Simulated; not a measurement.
# Te4C7CrCl8, a composed functional: a self-consistent calculation at fixed positions

Program: an electronic-structure code (development build), plane waves with its own PAW datasets. The cell is a crystal's, with a point defect. It was generated, and needn't be a real material.

## Input

Lengths are in Å, energies in eV and positions fractional. Keys for the starting density, mixing and convergence are left out.

```yaml
crystal:
  lattice:
    - [-1.944486, 1.933766, 6.194607]
    - [7.805756, -0.015228, 0.013614]
    - [-0.015228, 7.830143, -0.034894]
  atoms:
    - { symbol: Te, position: [0.032988, 0.988513, 0.986253], spin: 0.0 }
    - { symbol: Te, position: [0.999171, 0.492679, 0.9786], spin: 0.0 }
    - { symbol: Te, position: [0.029824, 0.015529, 0.52011], spin: 0.0 }
    - { symbol: Te, position: [0.9887, 0.470096, 0.489606], spin: 0.0 }
    - { symbol: C, position: [0.467291, 0.342059, 0.836205], spin: 0.0 }
    - { symbol: C, position: [0.472378, 0.891854, 0.888149], spin: 0.0 }
    - { symbol: C, position: [0.470073, 0.352874, 0.370909], spin: 0.0 }
    - { symbol: C, position: [0.45812, 0.864353, 0.387589], spin: 0.0 }
    - { symbol: C, position: [0.489394, 0.098831, 0.591113], spin: 0.0 }
    - { symbol: Cr, position: [0.498912, 0.61855, 0.620081], spin: 3.0 }
    - { symbol: C, position: [0.479151, 0.107103, 0.106414], spin: 0.0 }
    - { symbol: C, position: [0.477446, 0.603545, 0.095975], spin: 0.0 }
    - { symbol: Cl, position: [0.694379, 0.166118, 0.309545], spin: 0.0 }
    - { symbol: Cl, position: [0.657938, 0.684249, 0.349181], spin: 0.0 }
    - { symbol: Cl, position: [0.706894, 0.19076, 0.834952], spin: 0.0 }
    - { symbol: Cl, position: [0.690754, 0.706685, 0.837817], spin: 0.0 }
    - { symbol: Cl, position: [0.355383, 0.323966, 0.174672], spin: 0.0 }
    - { symbol: Cl, position: [0.30933, 0.819026, 0.1997], spin: 0.0 }
    - { symbol: Cl, position: [0.299558, 0.324945, 0.688696], spin: 0.0 }
    - { symbol: Cl, position: [0.292635, 0.816472, 0.693672], spin: 0.0 }
kpoints:
  mp_grid: { grid: [3, 3, 3], shift: [0.5, 0.5, 0.5] }
magnetization:
  spin_polarized: true
scf:
  occupations: { method: cold, width: 0.1494 }
hamiltonian:
  pseudopotentials: { kind: paw }
  xc: { exchange: rpbe, correlation: lyp }
basis:
  ecutwfc: 420
```

## Result

- Free energy: -41719.2348 eV per cell, -2085.9617 eV per atom (its zero depends on the PAW datasets)
- Energy extrapolated to zero smearing: -41719.2300 eV per cell
- Valence electrons: 162
- k-points at the start of the run: 14
- Spin: collinear
- Total spin moment of the cell: about 1.8 μB

Electrons near each atom are the smooth valence density's integral over a sphere (radii in Å: Te 1.40, C 1.06, Cr 1.40, Cl 1.28). The spheres may overlap, only waves up to 11 Å⁻¹ are summed, and the values aren't ionic charges. The spin moments are the program's own, from other spheres that don't overlap.

| Atom | Electrons | Spin moment, μB |
|---|---|---|
| Te 1 | 13.90 | -0.06 |
| Te 2 | 13.90 | 0.12 |
| Te 3 | 13.90 | 0.07 |
| Te 4 | 13.92 | -0.07 |
| C 5 | 3.40 | -0.21 |
| C 6 | 3.15 | -0.05 |
| C 7 | 3.29 | -0.02 |
| C 8 | 3.28 | -0.06 |
| C 9 | 3.12 | -0.32 |
| Cr 10 | 13.55 | 2.65 |
| C 11 | 3.21 | -0.03 |
| C 12 | 3.20 | -0.36 |
| Cl 13 | 6.09 | 0.00 |
| Cl 14 | 6.33 | -0.03 |
| Cl 15 | 6.11 | 0.00 |
| Cl 16 | 6.21 | -0.01 |
| Cl 17 | 6.33 | 0.00 |
| Cl 18 | 6.22 | 0.01 |
| Cl 19 | 6.45 | -0.01 |
| Cl 20 | 6.27 | 0.00 |

Long-wave Fourier components of the smooth valence density, as its integral over the cell times exp(-iG·r), in electrons:

| h k l | d, Å | Re | Im |
|---|---|---|---|
| 0 0 1 | 7.486 | -6.51 | 11.0 |
| 0 1 0 | 7.454 | -4.71 | 2.68 |
| 1 0 0 | 6.207 | 0.58 | -8.12 |
| 1 -1 0 | 5.668 | 4.92 | 3.90 |
| 1 0 1 | 5.662 | 7.41 | 0.02 |
| 0 1 1 | 5.517 | 0.88 | -5.07 |
| 0 1 -1 | 5.075 | 9.07 | 1.46 |
| 1 -1 1 | 5.042 | -9.66 | -0.76 |
| 1 0 -1 | 4.210 | 5.17 | -0.14 |
| 1 1 0 | 4.196 | 6.88 | -13.1 |
| 1 -1 -1 | 4.131 | -1.35 | -14.6 |
| 1 1 1 | 4.116 | 0.47 | 13.7 |
| 0 0 2 | 3.743 | 24.8 | -1.20 |
| 0 2 0 | 3.727 | 21.5 | -2.22 |

This state isn't known to be the ground state.
